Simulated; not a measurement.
# CeRe2, r2SCAN: a self-consistent calculation at fixed positions

Program: an electronic-structure code (development build), plane waves with its own PAW datasets. The cell is a known structure type with other elements put in, at an estimated volume. It was generated, and needn't be a real material.

## Input

Lengths are in Å, energies in eV and positions fractional. Keys for the starting density, mixing and convergence are left out.

```yaml
crystal:
  lattice:
    - [0.0, 3.085806, 3.085806]
    - [3.085806, 0.0, 3.085806]
    - [3.085806, 3.085806, 0.0]
  atoms:
    - { symbol: Ce, position: [0.0, 0.0, 0.0] }
    - { symbol: Re, position: [0.25, 0.25, 0.25] }
    - { symbol: Re, position: [0.75, 0.75, 0.75] }
kpoints:
  mp_grid: { grid: [5, 5, 5], shift: [0.0, 0.0, 0.0] }
magnetization:
  spin_polarized: false
scf:
  occupations: { method: methfessel_paxton, width: 0.0635 }
  lower_state_search: standard
hamiltonian:
  pseudopotentials: { kind: paw }
  xc: r2scan
basis:
  ecutwfc: 500
```

## Result

- Free energy: -28346.8590 eV per cell, -9448.9530 eV per atom (its zero depends on the PAW datasets)
- Energy extrapolated to zero smearing: -28346.8587 eV per cell
- Valence electrons: 42
- k-points at the start of the run: 10
- Spin: not polarised

Electrons near each atom are the smooth valence density's integral over a sphere (radii in Å: Ce 1.40, Re 1.40). The spheres may overlap, only waves up to 11 Å⁻¹ are summed, and the values aren't ionic charges.

| Atom | Electrons |
|---|---|
| Ce 1 | 10.28 |
| Re 2 | 13.78 |
| Re 3 | 13.78 |

Long-wave Fourier components of the smooth valence density, as its integral over the cell times exp(-iG·r), in electrons:

| h k l | d, Å | Re | Im |
|---|---|---|---|
| 0 0 1 | 3.563 | 5.96 | 0.00 |
| 0 1 0 | 3.563 | 5.96 | 0.00 |
| 1 0 0 | 3.563 | 5.96 | 0.00 |
| 1 1 1 | 3.563 | 5.96 | 0.00 |
| 0 1 1 | 3.086 | -12.1 | 0.00 |
| 1 0 1 | 3.086 | -12.1 | 0.00 |
| 1 1 0 | 3.086 | -12.1 | 0.00 |
| 0 1 -1 | 2.182 | 12.7 | 0.00 |
| 1 0 -1 | 2.182 | 12.7 | 0.00 |
| 1 1 2 | 2.182 | 12.7 | 0.00 |
| 1 -1 0 | 2.182 | 12.7 | 0.00 |
| 1 2 1 | 2.182 | 12.7 | 0.00 |
| 2 1 1 | 2.182 | 12.7 | 0.00 |
| 0 1 2 | 1.861 | 0.79 | 0.00 |

This state isn't known to be the ground state.
